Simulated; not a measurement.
# Si2Cu2Lu2, r2SCAN with spin-orbit coupling: a self-consistent calculation at fixed positions

Program: an electronic-structure code (development build), plane waves with its own PAW datasets. The cell is strained, with displaced atoms. It was generated, and needn't be a real material.

## Input

Lengths are in Å, energies in eV and positions fractional. Keys for the starting density, mixing and convergence are left out.

```yaml
crystal:
  lattice:
    - [2.112794, 3.597504, 0.037349]
    - [-2.020192, 3.54404, 0.010016]
    - [0.046592, 0.046614, 6.964271]
  atoms:
    - { symbol: Si, position: [0.320633, 0.348873, 0.744573] }
    - { symbol: Si, position: [0.650288, 0.678241, 0.268627] }
    - { symbol: Cu, position: [0.317496, 0.331124, 0.243313], spin: 1, spin_axis: [0.00669, 0.00669, 0.99996] }
    - { symbol: Cu, position: [0.639185, 0.68769, 0.745289], spin: 1, spin_axis: [0.00669, 0.00669, 0.99996] }
    - { symbol: Lu, position: [0.992502, 0.994199, 0.989832] }
    - { symbol: Lu, position: [0.020398, 0.978264, 0.496221] }
kpoints:
  mp_grid: { grid: [5, 5, 3], shift: [0.0, 0.0, 0.0] }
magnetization:
  noncollinear: true
  spin_orbit: true
scf:
  occupations: { method: fermi_dirac }
hamiltonian:
  pseudopotentials: { kind: paw_fr }
  xc: r2scan
basis:
  ecutwfc: 500
```

## Result

- Free energy: -43978.5276 eV per cell, -7329.7546 eV per atom (its zero depends on the PAW datasets)
- Energy extrapolated to zero smearing: -43978.5024 eV per cell
- Valence electrons: 96
- k-points at the start of the run: 75
- Spin: spinor wavefunctions, with every site's spin moment under 0.01 μB

Electrons near each atom are the smooth valence density's integral over a sphere (radii in Å: Si 1.40, Cu 1.40, Lu 1.40). The spheres may overlap, only waves up to 11 Å⁻¹ are summed, and the values aren't ionic charges.

| Atom | Electrons |
|---|---|
| Si 1 | 3.60 |
| Si 2 | 3.57 |
| Cu 3 | 18.88 |
| Cu 4 | 18.92 |
| Lu 5 | 22.86 |
| Lu 6 | 22.95 |

Long-wave Fourier components of the smooth valence density, as the integral over the cell of the density times exp(-iG·r), in electrons:

| h k l | d, Å | Re | Im |
|---|---|---|---|
| 0 0 1 | 6.963 | -0.32 | 0.94 |
| 1 0 0 | 3.617 | 19.4 | -4.00 |
| 1 1 0 | 3.570 | 19.4 | 0.44 |
| 0 1 0 | 3.537 | 22.0 | 4.21 |
| 0 0 2 | 3.482 | 2.94 | 1.34 |
| 1 0 1 | 3.233 | -22.8 | -0.42 |
| 1 1 1 | 3.194 | 22.7 | 5.00 |
| 1 0 -1 | 3.186 | 23.2 | 4.63 |
| 1 1 -1 | 3.160 | -23.0 | -0.30 |
| 0 1 -1 | 3.159 | 24.7 | -4.94 |
| 0 1 1 | 3.147 | -24.5 | -0.75 |
| 1 0 2 | 2.531 | 44.5 | 4.29 |
| 1 1 2 | 2.509 | 45.1 | 6.12 |
| 0 1 -2 | 2.487 | 42.5 | -1.58 |

This state isn't known to be the ground state.
